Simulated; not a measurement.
# FP, r2SCAN: a self-consistent calculation at fixed positions

Program: an electronic-structure code (development build), plane waves with its own PAW datasets. The cell is a known structure type with other elements put in, then strained and with its atoms displaced. It was generated, and needn't be a real material.

## Input

Lengths are in Å, energies in eV and positions fractional. Keys for the starting density, mixing and convergence are left out.

```yaml
crystal:
  lattice:
    - [0.026545, 2.386344, 2.402645]
    - [2.433673, -0.045762, 2.474952]
    - [2.413729, 2.438707, -0.025818]
  atoms:
    - { symbol: F, position: [0.452449, 0.513289, 0.509462] }
    - { symbol: P, position: [0.076083, 0.98349, 0.018832] }
kpoints:
  mp_grid: { grid: [6, 6, 6], shift: [0.5, 0.0, 0.5] }
magnetization:
  spin_polarized: false
scf:
  occupations: { method: fermi_dirac }
  lower_state_search: "off"
hamiltonian:
  pseudopotentials: { kind: paw }
  xc: r2scan
basis:
  ecutwfc: 500
```

## Result

- Free energy: -1564.9479 eV per cell, -782.4740 eV per atom (its zero depends on the PAW datasets)
- Energy extrapolated to zero smearing: -1564.9238 eV per cell
- Valence electrons: 12
- k-points at the start of the run: 108
- Spin: not polarised

Electrons near each atom are the smooth valence density's integral over a sphere (radii in Å: F 0.96, P 1.39). The spheres may overlap, only waves up to 11 Å⁻¹ are summed, and the values aren't ionic charges.

| Atom | Electrons |
|---|---|
| F 1 | 6.64 |
| P 2 | 3.81 |

Long-wave Fourier components of the smooth valence density, as its integral over the cell times exp(-iG·r), in electrons:

| h k l | d, Å | Re | Im |
|---|---|---|---|
| 0 1 0 | 2.861 | -3.81 | 0.58 |
| 0 0 1 | 2.830 | -3.83 | 0.16 |
| 1 1 1 | 2.791 | -3.97 | -1.40 |
| 1 0 0 | 2.751 | -3.83 | -2.04 |
| 1 1 0 | 2.450 | 5.46 | 0.71 |
| 1 0 1 | 2.434 | 5.38 | 0.65 |
| 0 1 1 | 2.410 | 5.46 | -0.69 |
| 0 1 -1 | 1.762 | 3.54 | -0.07 |
| 1 2 1 | 1.735 | 3.35 | 0.24 |
| 1 1 2 | 1.715 | 3.30 | 0.32 |
| 1 -1 0 | 1.710 | 3.03 | 1.24 |
| 1 0 -1 | 1.702 | 3.01 | 1.16 |
| 2 1 1 | 1.693 | 2.86 | 1.46 |
| 1 2 0 | 1.498 | -2.72 | -0.30 |

This state isn't known to be the ground state.
